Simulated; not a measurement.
# O4F8, r2SCAN: a self-consistent calculation at fixed positions

Program: an electronic-structure code (development build), plane waves with its own PAW datasets. The cell is a known structure type with other elements put in, at an estimated volume, with no exact symmetry. It was generated, and needn't be a real material.

## Input

Lengths are in Å, energies in eV and positions fractional. Keys for the starting density, mixing and convergence are left out.

```yaml
crystal:
  lattice:
    - [-0.06543823, 5.49054044, 0.11916343]
    - [5.30079824, -0.06543823, -0.01229622]
    - [2.62662585, 2.62585227, -3.72107383]
  atoms:
    - { symbol: O, position: [0.350796, 0.110045, 0.794414] }
    - { symbol: O, position: [0.102079, 0.365786, 0.274243] }
    - { symbol: O, position: [0.653226, 0.887407, 0.209446] }
    - { symbol: O, position: [0.899393, 0.658516, 0.697267] }
    - { symbol: F, position: [0.601259, 0.207029, 0.609977] }
    - { symbol: F, position: [0.225874, 0.282509, 0.120731] }
    - { symbol: F, position: [0.296926, 0.206738, 0.582116] }
    - { symbol: F, position: [0.207029, 0.578253, 0.085045] }
    - { symbol: F, position: [0.3797, 0.809739, 0.387302] }
    - { symbol: F, position: [0.820954, 0.353298, 0.890126] }
    - { symbol: F, position: [0.709932, 0.795154, 0.413847] }
    - { symbol: F, position: [0.798625, 0.703872, 0.880122] }
kpoints:
  mp_grid: { grid: [4, 4, 5], shift: [0.0, 0.0, 0.0] }
magnetization:
  spin_polarized: false
scf:
  occupations: { method: fermi_dirac }
  lower_state_search: "off"
hamiltonian:
  pseudopotentials: { kind: paw }
  xc: r2scan
basis:
  ecutwfc: 500
```

## Result

- Free energy: -8687.2689 eV per cell, -723.9391 eV per atom (its zero depends on the PAW datasets)
- Energy extrapolated to zero smearing: -8687.2689 eV per cell
- Valence electrons: 80
- k-points at the start of the run: 42
- Spin: not polarised

Electrons near each atom are the smooth valence density's integral over a sphere (radii in Å: O 0.95, F 0.96). The spheres may overlap, only waves up to 11 Å⁻¹ are summed, and the values aren't ionic charges.

| Atom | Electrons |
|---|---|
| O 1 | 7.28 |
| O 2 | 9.00 |
| O 3 | 6.96 |
| O 4 | 7.54 |
| F 5 | 7.45 |
| F 6 | 7.87 |
| F 7 | 7.37 |
| F 8 | 8.46 |
| F 9 | 7.10 |
| F 10 | 6.96 |
| F 11 | 7.41 |
| F 12 | 7.95 |

Long-wave Fourier components of the smooth valence density, as its integral over the cell times exp(-iG·r), in electrons:

| h k l | d, Å | Re | Im |
|---|---|---|---|
| 1 0 0 | 4.534 | -3.29 | -1.11 |
| 1 0 1 | 4.345 | 0.16 | -0.21 |
| 0 1 1 | 4.344 | -3.53 | -1.67 |
| 0 1 0 | 4.329 | -3.13 | -1.94 |
| 1 -1 0 | 3.858 | 1.11 | 0.53 |
| 0 0 1 | 3.772 | -0.76 | 0.28 |
| 1 1 1 | 3.766 | 0.37 | 1.97 |
| 1 -1 -1 | 2.744 | -27.5 | 4.23 |
| 2 0 1 | 2.743 | -25.3 | 2.61 |
| 1 1 0 | 2.703 | -27.5 | 1.55 |
| 1 -1 1 | 2.652 | 24.8 | 1.92 |
| 0 2 1 | 2.650 | 27.8 | -3.71 |
| 1 1 2 | 2.629 | 28.1 | 3.70 |
| 2 -1 0 | 2.368 | 7.05 | 0.67 |

This state isn't known to be the ground state.
